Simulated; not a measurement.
# SnHgK2Se4, PBE: a self-consistent calculation at fixed positions

Program: an electronic-structure code (development build), plane waves with its own PAW datasets. The cell is a slab in vacuum. It was generated, and needn't be a real material.

## Input

Lengths are in Å, energies in eV and positions fractional. Keys for the starting density, mixing and convergence are left out.

```yaml
crystal:
  lattice:
    - [6.618932, 0.0, 0.0]
    - [-1.590993, -6.531442, 0.0]
    - [0.0, 0.0, 20.31897474]
  atoms:
    - { symbol: Sn, position: [0.669192, 0.340111, 0.56899948] }
    - { symbol: Hg, position: [0.875367, 0.114176, 0.4463566] }
    - { symbol: K, position: [0.168969, 0.832994, 0.56248239] }
    - { symbol: K, position: [0.391583, 0.612905, 0.44008892] }
    - { symbol: Se, position: [0.307705, 0.358886, 0.58167181] }
    - { symbol: Se, position: [0.688709, 0.963772, 0.54839671] }
    - { symbol: Se, position: [0.265232, 0.080733, 0.41832819] }
    - { symbol: Se, position: [0.852603, 0.489486, 0.45690919] }
kpoints:
  mp_grid: { grid: [3, 3, 1], shift: [0.5, 0.5, 0.0] }
magnetization:
  spin_polarized: false
scf:
  occupations: { method: cold, width: 0.2099 }
  lower_state_search: "off"
hamiltonian:
  pseudopotentials: { kind: paw }
  xc: pbe
efield:
  axis: 3
  dipole_correction: true
  amplitude: 0.259
basis:
  ecutwfc: 420
```

## Result

- Free energy: -44792.4342 eV per cell, -5599.0543 eV per atom (its zero depends on the PAW datasets)
- Energy extrapolated to zero smearing: -44792.4409 eV per cell
- Valence electrons: 116
- k-points at the start of the run: 5
- Spin: not polarised

Electrons near each atom are the smooth valence density's integral over a sphere (radii in Å: Sn 1.40, Hg 1.40, K 1.40, Se 1.40). The spheres may overlap, only waves up to 11 Å⁻¹ are summed, and the values aren't ionic charges.

| Atom | Electrons |
|---|---|
| Sn 1 | 12.23 |
| Hg 2 | 18.61 |
| K 3 | 7.81 |
| K 4 | 7.81 |
| Se 5 | 14.95 |
| Se 6 | 15.03 |
| Se 7 | 14.81 |
| Se 8 | 14.97 |

Long-wave Fourier components of the smooth valence density, as its integral over the cell times exp(-iG·r), in electrons:

| h k l | d, Å | Re | Im |
|---|---|---|---|
| 0 0 1 | 20.319 | -106 | -0.23 |
| 0 0 2 | 10.159 | 77.3 | 0.97 |
| 0 0 3 | 6.773 | -39.2 | -2.45 |
| 0 1 0 | 6.531 | 8.29 | -26.6 |
| 1 0 0 | 6.431 | 1.26 | 8.48 |
| 0 1 1 | 6.218 | -7.09 | 17.1 |
| 0 1 -1 | 6.218 | -8.06 | 29.6 |
| 1 0 1 | 6.131 | -2.90 | -19.0 |
| 1 0 -1 | 6.131 | -1.09 | -1.26 |
| 0 1 2 | 5.494 | 5.32 | -4.93 |
| 0 1 -2 | 5.494 | 5.93 | -24.1 |
| 1 0 2 | 5.434 | 5.09 | 30.4 |
| 1 0 -2 | 5.434 | 2.62 | -1.78 |
| 1 -1 0 | 5.245 | 1.18 | 2.49 |

This state isn't known to be the ground state.
